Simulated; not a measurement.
# Tl3Sn3Mg3, r2SCAN: a self-consistent calculation at fixed positions

Program: an electronic-structure code (development build), plane waves with its own PAW datasets. The cell is a known structure type with other elements put in, at an estimated volume, with no exact symmetry. It was generated, and needn't be a real material.

## Input

Lengths are in Å, energies in eV and positions fractional. Keys for the starting density, mixing and convergence are left out.

```yaml
crystal:
  lattice:
    - [3.42042217, 6.40810353, -0.22323225]
    - [-3.91293574, 6.69245662, -0.11921221]
    - [-0.06373545, -0.12114232, 4.61081907]
  atoms:
    - { symbol: Tl, position: [0.362002, 0.308463, 0.521062] }
    - { symbol: Tl, position: [0.653593, 0.674309, 0.492224] }
    - { symbol: Sn, position: [0.563549, 0.459685, 0.963318] }
    - { symbol: Sn, position: [0.418987, 0.975938, 0.014308] }
    - { symbol: Sn, position: [0.981487, 0.570844, 0.030944] }
    - { symbol: Tl, position: [0.007475, 0.988781, 0.00433] }
    - { symbol: Mg, position: [0.191885, 0.776806, 0.476239] }
    - { symbol: Mg, position: [0.761132, 0.981293, 0.494747] }
    - { symbol: Mg, position: [0.002876, 0.233765, 0.501416] }
kpoints:
  mp_grid: { grid: [3, 3, 4], shift: [0.0, 0.5, 0.5] }
magnetization:
  spin_polarized: false
scf:
  occupations: { method: fermi_dirac }
  lower_state_search: "off"
hamiltonian:
  pseudopotentials: { kind: paw }
  xc: r2scan
basis:
  ecutwfc: 500
```

## Result

- Free energy: -58268.8909 eV per cell, -6474.3212 eV per atom (its zero depends on the PAW datasets)
- Energy extrapolated to zero smearing: -58268.8203 eV per cell
- Valence electrons: 111
- k-points at the start of the run: 18
- Spin: not polarised

Electrons near each atom are the smooth valence density's integral over a sphere (radii in Å: Tl 1.40, Sn 1.40, Mg 1.40). The spheres may overlap, only waves up to 11 Å⁻¹ are summed, and the values aren't ionic charges.

| Atom | Electrons |
|---|---|
| Tl 1 | 11.40 |
| Tl 2 | 11.46 |
| Sn 3 | 12.14 |
| Sn 4 | 12.17 |
| Sn 5 | 12.12 |
| Tl 6 | 11.53 |
| Mg 7 | 8.99 |
| Mg 8 | 8.98 |
| Mg 9 | 8.83 |

Long-wave Fourier components of the smooth valence density, as its integral over the cell times exp(-iG·r), in electrons:

| h k l | d, Å | Re | Im |
|---|---|---|---|
| 0 1 0 | 6.603 | 2.66 | 5.32 |
| 1 1 0 | 6.529 | 0.65 | -3.28 |
| 1 0 0 | 6.181 | 0.73 | 0.75 |
| 0 0 1 | 4.604 | -2.59 | -1.48 |
| 1 2 0 | 3.874 | 7.36 | 0.94 |
| 1 1 -1 | 3.862 | 2.12 | -8.50 |
| 1 0 -1 | 3.788 | 0.93 | 2.90 |
| 0 1 1 | 3.778 | 1.73 | 1.11 |
| 0 1 -1 | 3.776 | -6.60 | 5.50 |
| 1 1 1 | 3.671 | 1.02 | -2.47 |
| 1 -1 0 | 3.658 | 10.9 | -5.60 |
| 2 1 0 | 3.619 | 8.02 | 0.74 |
| 1 0 1 | 3.604 | -0.75 | -5.39 |
| 0 2 0 | 3.302 | 12.2 | 2.69 |

This state isn't known to be the ground state.
